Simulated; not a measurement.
# Sn4O8Cd2, a composed functional: a self-consistent calculation at fixed positions

Program: an electronic-structure code (development build), plane waves with its own PAW datasets. The cell is a known structure type with other elements put in, at an estimated volume. It was generated, and needn't be a real material.

## Input

Lengths are in Å, energies in eV and positions fractional. Keys for the starting density, mixing and convergence are left out.

```yaml
crystal:
  lattice:
    - [0.0, 4.616877, 4.616877]
    - [4.616877, 0.0, 4.616877]
    - [4.616877, 4.616877, 0.0]
  atoms:
    - { symbol: Sn, position: [0.625, 0.625, 0.625] }
    - { symbol: Sn, position: [0.125, 0.625, 0.625] }
    - { symbol: Sn, position: [0.625, 0.625, 0.125] }
    - { symbol: Sn, position: [0.625, 0.125, 0.625] }
    - { symbol: O, position: [0.865, 0.865, 0.865] }
    - { symbol: O, position: [0.845, 0.385, 0.385] }
    - { symbol: O, position: [0.865, 0.865, 0.405] }
    - { symbol: O, position: [0.385, 0.845, 0.385] }
    - { symbol: O, position: [0.405, 0.865, 0.865] }
    - { symbol: O, position: [0.385, 0.385, 0.385] }
    - { symbol: O, position: [0.865, 0.405, 0.865] }
    - { symbol: O, position: [0.385, 0.385, 0.845] }
    - { symbol: Cd, position: [0.0, 0.0, 0.0] }
    - { symbol: Cd, position: [0.25, 0.25, 0.25] }
kpoints:
  mp_grid: { grid: [4, 4, 4], shift: [0.0, 0.0, 0.0] }
magnetization:
  spin_polarized: false
scf:
  occupations: { method: gaussian, width: 0.0158 }
  lower_state_search: "off"
hamiltonian:
  pseudopotentials: { kind: paw }
  xc: { exchange: r2scan, correlation: pbe }
basis:
  ecutwfc: 500
```

## Result

- Free energy: -45234.1047 eV per cell, -3231.0075 eV per atom (its zero depends on the PAW datasets)
- Energy extrapolated to zero smearing: -45234.1042 eV per cell
- Valence electrons: 144
- k-points at the start of the run: 8
- Spin: not polarised

Electrons near each atom are the smooth valence density's integral over a sphere (radii in Å: Sn 1.40, O 0.95, Cd 1.40). The spheres may overlap, only waves up to 11 Å⁻¹ are summed, and the values aren't ionic charges.

| Atom | Electrons |
|---|---|
| Sn 1 | 12.29 |
| Sn 2 | 12.29 |
| Sn 3 | 12.29 |
| Sn 4 | 12.29 |
| O 5 | 5.72 |
| O 6 | 5.72 |
| O 7 | 5.72 |
| O 8 | 5.72 |
| O 9 | 5.72 |
| O 10 | 5.72 |
| O 11 | 5.72 |
| O 12 | 5.72 |
| Cd 13 | 18.83 |
| Cd 14 | 18.83 |

Long-wave Fourier components of the smooth valence density, as its integral over the cell times exp(-iG·r), in electrons:

| h k l | d, Å | Re | Im |
|---|---|---|---|
| 0 0 1 | 5.331 | -1.63 | 1.63 |
| 0 1 0 | 5.331 | -1.63 | 1.63 |
| 1 0 0 | 5.331 | -1.63 | 1.63 |
| 1 1 1 | 5.331 | -1.63 | -1.63 |
| 1 2 1 | 3.265 | 29.0 | 0.00 |
| 2 1 1 | 3.265 | 29.0 | 0.00 |
| 0 1 -1 | 3.265 | 29.0 | 0.00 |
| 1 0 -1 | 3.265 | 29.0 | 0.00 |
| 1 1 2 | 3.265 | 29.0 | 0.00 |
| 1 -1 0 | 3.265 | 29.0 | 0.00 |
| 0 1 2 | 2.784 | 22.8 | 22.8 |
| 0 2 1 | 2.784 | 22.8 | 22.8 |
| 1 0 2 | 2.784 | 22.8 | 22.8 |
| 1 1 -1 | 2.784 | 22.8 | -22.8 |

This state isn't known to be the ground state.
